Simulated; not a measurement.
# Cu2Ag2Se2, a composed functional: a self-consistent calculation at fixed positions

Program: an electronic-structure code (development build), plane waves with its own PAW datasets. The cell matches entry 9008069 of the Crystallography Open Database, at 1.007 times its volume per atom.

## Input

Lengths are in Å, energies in eV and positions fractional. Keys for the starting density, mixing and convergence are left out.

```yaml
crystal:
  lattice:
    - [4.114047, 0.0, 0.0]
    - [0.0, 4.078969, 0.0]
    - [0.0, 0.0, 6.323906]
  atoms:
    - { symbol: Cu, position: [0.25, 0.75, 0.105], spin: 1.0 }
    - { symbol: Cu, position: [0.75, 0.25, 0.895], spin: 1.0 }
    - { symbol: Ag, position: [0.25, 0.25, 0.449], spin: 0.0 }
    - { symbol: Ag, position: [0.75, 0.75, 0.551], spin: 0.0 }
    - { symbol: Se, position: [0.25, 0.25, 0.873], spin: 0.0 }
    - { symbol: Se, position: [0.75, 0.75, 0.127], spin: 0.0 }
kpoints:
  mp_grid: { grid: [3, 3, 2], shift: [0, 0, 0] }
magnetization:
  spin_polarized: true
scf:
  occupations: { method: methfessel_paxton, width: 0.0626 }
hamiltonian:
  pseudopotentials: { kind: paw }
  xc: { preset: r2scan0, exx: 0.143 }
basis:
  ecutwfc: 500
```

## Result

The hybrid ran on the mesh above. Its free energy and density were then corrected to a 5×5×3 mesh, by adding the change that an r2SCAN run showed between the two meshes.

- Free energy: -39419.7290 eV per cell, -6569.9548 eV per atom (its zero depends on the PAW datasets)
- Valence electrons: 108
- k-points at the start of the run: 8
- Spin: collinear
- Total spin moment of the cell: about -0.2 μB

Electrons near each atom are the smooth valence density's integral over a sphere (radii in Å: Cu 1.40, Ag 1.40, Se 1.40). The spheres may overlap, only waves up to 11 Å⁻¹ are summed, and the values aren't ionic charges. The spin moments are the program's own, from other spheres that don't overlap.

| Atom | Electrons | Spin moment, μB |
|---|---|---|
| Cu 1 | 19.36 | 0.02 |
| Cu 2 | 19.36 | 0.02 |
| Ag 3 | 17.91 | 0.00 |
| Ag 4 | 17.91 | 0.00 |
| Se 5 | 15.72 | 0.02 |
| Se 6 | 15.72 | 0.02 |

Long-wave Fourier components of the smooth valence density, as the integral over the cell of the density times exp(-iG·r), in electrons:

| h k l | d, Å | Re | Im |
|---|---|---|---|
| 0 0 1 | 6.324 | 15.7 | 0.00 |
| 1 0 1 | 3.449 | -10.6 | 0.00 |
| 1 0 -1 | 3.449 | 10.6 | 0.00 |
| 0 1 1 | 3.428 | 27.2 | 0.00 |
| 0 1 -1 | 3.428 | -27.2 | 0.00 |
| 0 0 2 | 3.162 | 27.8 | 0.00 |
| 1 1 0 | 2.897 | -17.2 | 0.00 |
| 1 -1 0 | 2.897 | 17.2 | 0.00 |
| 1 1 1 | 2.634 | 29.4 | 0.00 |
| 1 1 -1 | 2.634 | 29.4 | 0.00 |
| 1 -1 1 | 2.634 | -29.4 | 0.00 |
| 1 -1 -1 | 2.634 | -29.4 | 0.00 |
| 1 0 2 | 2.507 | 6.36 | 0.00 |
| 1 0 -2 | 2.507 | -6.36 | 0.00 |

This state isn't known to be the ground state. The atoms' spin moments are those before the correction to the finer mesh.
